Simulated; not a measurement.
# BiBa2Sb2, revPBE: a self-consistent calculation at fixed positions

Program: an electronic-structure code (development build), plane waves with its own PAW datasets. The cell matches entry 4311687 of the Crystallography Open Database, at 1.043 times its volume per atom.

## Input

Lengths are in Å, energies in eV and positions fractional. Keys for the starting density, mixing and convergence are left out.

```yaml
crystal:
  lattice:
    - [-2.43524, 3.898229, 5.019963]
    - [4.87048, 0.0, 0.0]
    - [2.43524, 3.898229, -5.019963]
  atoms:
    - { symbol: Bi, position: [0.0, 0.0, 0.0] }
    - { symbol: Ba, position: [0.72021, 0.22021, 0.27979] }
    - { symbol: Ba, position: [0.27979, 0.77979, 0.72021] }
    - { symbol: Sb, position: [0.7016, 0.5, 0.7016] }
    - { symbol: Sb, position: [0.2984, 0.5, 0.2984] }
kpoints:
  mp_grid: { grid: [3, 4, 3], shift: [0.5, 0.0, 0.5] }
magnetization:
  spin_polarized: false
scf:
  occupations: { method: fermi_dirac }
  lower_state_search: "off"
hamiltonian:
  pseudopotentials: { kind: paw }
  xc: revpbe
basis:
  ecutwfc: 420
```

## Result

- Free energy: -37306.1251 eV per cell, -7461.2250 eV per atom (its zero depends on the PAW datasets)
- Energy extrapolated to zero smearing: -37306.0966 eV per cell
- Valence electrons: 65
- k-points at the start of the run: 14
- Spin: not polarised

Electrons near each atom are the smooth valence density's integral over a sphere (radii in Å: Bi 1.40, Ba 1.40, Sb 1.40). The spheres may overlap, only waves up to 11 Å⁻¹ are summed, and the values aren't ionic charges.

| Atom | Electrons |
|---|---|
| Bi 1 | 12.78 |
| Ba 2 | 7.36 |
| Ba 3 | 7.36 |
| Sb 4 | 13.08 |
| Sb 5 | 13.08 |

Long-wave Fourier components of the smooth valence density, as its integral over the cell times exp(-iG·r), in electrons:

| h k l | d, Å | Re | Im |
|---|---|---|---|
| 0 0 1 | 6.158 | 2.09 | 0.00 |
| 1 0 0 | 6.158 | 2.09 | 0.00 |
| 1 0 -1 | 5.020 | 23.9 | 0.00 |
| 0 1 0 | 4.382 | -9.98 | 0.00 |
| 1 -1 -1 | 4.382 | -9.98 | 0.00 |
| 0 1 1 | 4.131 | 6.43 | 0.00 |
| 1 -1 0 | 4.131 | 6.43 | 0.00 |
| 1 0 1 | 3.898 | 2.37 | 0.00 |
| 0 1 -1 | 3.190 | 21.0 | 0.00 |
| 1 1 0 | 3.190 | 21.0 | 0.00 |
| 1 -1 -2 | 3.190 | 21.0 | 0.00 |
| 2 -1 -1 | 3.190 | 21.0 | 0.00 |
| 0 0 2 | 3.079 | -13.5 | 0.00 |
| 2 0 0 | 3.079 | -13.5 | 0.00 |

This state isn't known to be the ground state.
